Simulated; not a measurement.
# AsSi, PBE with spin-orbit coupling: a self-consistent calculation at fixed positions

Program: an electronic-structure code (development build), plane waves with its own PAW datasets. The cell is a known structure type with other elements put in, at an estimated volume. It was generated, and needn't be a real material.

## Input

Lengths are in Å, energies in eV and positions fractional. Keys for the starting density, mixing and convergence are left out.

```yaml
crystal:
  lattice:
    - [0.0, 2.730068, 2.730068]
    - [2.730068, 0.0, 2.730068]
    - [2.730068, 2.730068, 0.0]
  atoms:
    - { symbol: As, position: [0.25, 0.25, 0.25] }
    - { symbol: Si, position: [0.0, 0.0, 0.0] }
kpoints:
  mp_grid: { grid: [6, 6, 6], shift: [0.0, 0.0, 0.0] }
magnetization:
  noncollinear: true
  spin_orbit: true
scf:
  occupations: { method: fermi_dirac }
hamiltonian:
  pseudopotentials: { kind: paw_fr }
  xc: pbe
basis:
  ecutwfc: 420
```

## Result

- Free energy: -5491.3364 eV per cell, -2745.6682 eV per atom (its zero depends on the PAW datasets)
- Energy extrapolated to zero smearing: -5491.3114 eV per cell
- Valence electrons: 19
- k-points at the start of the run: 16
- Spin: spinor wavefunctions, with every site's spin moment under 0.01 μB

Electrons near each atom are the smooth valence density's integral over a sphere (radii in Å: As 1.40, Si 1.40). The spheres may overlap, only waves up to 11 Å⁻¹ are summed, and the values aren't ionic charges.

| Atom | Electrons |
|---|---|
| As 1 | 14.39 |
| Si 2 | 3.53 |

Long-wave Fourier components of the smooth valence density, as its integral over the cell times exp(-iG·r), in electrons:

| h k l | d, Å | Re | Im |
|---|---|---|---|
| 1 1 1 | 3.152 | 1.20 | 10.4 |
| 0 0 1 | 3.152 | 1.20 | -10.4 |
| 0 1 0 | 3.152 | 1.20 | -10.4 |
| 1 0 0 | 3.152 | 1.20 | -10.4 |
| 0 1 1 | 2.730 | -8.65 | 0.00 |
| 1 0 1 | 2.730 | -8.65 | 0.00 |
| 1 1 0 | 2.730 | -8.65 | 0.00 |
| 1 2 1 | 1.930 | 6.89 | 0.00 |
| 2 1 1 | 1.930 | 6.89 | 0.00 |
| 0 1 -1 | 1.930 | 6.89 | 0.00 |
| 1 0 -1 | 1.930 | 6.89 | 0.00 |
| 1 1 2 | 1.930 | 6.89 | 0.00 |
| 1 -1 0 | 1.930 | 6.89 | 0.00 |
| 0 1 2 | 1.646 | -0.21 | 5.68 |

This state isn't known to be the ground state.
